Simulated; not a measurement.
# PBO4, r2SCANh: a self-consistent calculation at fixed positions

Program: an electronic-structure code (development build), plane waves with its own PAW datasets. The cell is a known structure type with other elements put in, at an estimated volume, with no exact symmetry. It was generated, and needn't be a real material.

## Input

Lengths are in Å, energies in eV and positions fractional. Keys for the starting density, mixing and convergence are left out.

```yaml
crystal:
  lattice:
    - [0.00951663, 4.34259204, -0.00070567]
    - [4.31847677, 0.00951663, -0.01917361]
    - [2.1786917, 2.17659446, -3.2916201]
  atoms:
    - { symbol: P, position: [0.99047, 0.990754, 0.999419] }
    - { symbol: B, position: [0.742954, 0.255825, 0.48673] }
    - { symbol: O, position: [0.399202, 0.259633, 0.750249] }
    - { symbol: O, position: [0.725852, 0.13135, 0.265971] }
    - { symbol: O, position: [0.866899, 0.990854, 0.74937] }
    - { symbol: O, position: [0.000938, 0.6105, 0.261994] }
kpoints:
  mp_grid: { grid: [3, 3, 4], shift: [0, 0, 0] }
magnetization:
  spin_polarized: false
scf:
  occupations: { method: fermi_dirac }
hamiltonian:
  pseudopotentials: { kind: paw }
  xc: r2scanh
basis:
  ecutwfc: 500
```

## Result

The hybrid ran on the mesh above. Its free energy and density were then corrected to a 5×5×6 mesh, by adding the change that an r2SCAN run showed between the two meshes.

- Free energy: -3193.4669 eV per cell, -532.2445 eV per atom (its zero depends on the PAW datasets)
- Valence electrons: 32
- k-points at the start of the run: 19
- Spin: not polarised

Electrons near each atom are the smooth valence density's integral over a sphere (radii in Å: P 1.39, B 1.15, O 0.95). The spheres may overlap, only waves up to 11 Å⁻¹ are summed, and the values aren't ionic charges.

| Atom | Electrons |
|---|---|
| P 1 | 9.75 |
| B 2 | 5.64 |
| O 3 | 6.07 |
| O 4 | 6.11 |
| O 5 | 6.13 |
| O 6 | 6.15 |

Long-wave Fourier components of the smooth valence density, as its integral over the cell times exp(-iG·r), in electrons:

| h k l | d, Å | Re | Im |
|---|---|---|---|
| 0 1 1 | 3.622 | 6.10 | 6.76 |
| 1 0 1 | 3.622 | 6.01 | -6.64 |
| 1 0 0 | 3.621 | 5.48 | 7.14 |
| 0 1 0 | 3.593 | 6.14 | -6.39 |
| 0 0 1 | 3.282 | -0.31 | -0.05 |
| 1 1 1 | 3.069 | -0.55 | 0.55 |
| 1 -1 0 | 3.055 | -0.73 | -0.78 |
| 1 1 2 | 2.249 | 0.50 | -10.6 |
| 1 -1 -1 | 2.243 | 1.76 | -10.6 |
| 1 1 0 | 2.234 | 1.01 | 11.0 |
| 1 -1 1 | 2.229 | 1.61 | 10.6 |
| 2 0 1 | 2.171 | -6.53 | 0.83 |
| 0 2 1 | 2.159 | -6.45 | 0.37 |
| 0 1 2 | 1.959 | -2.07 | 2.83 |

This state isn't known to be the ground state.
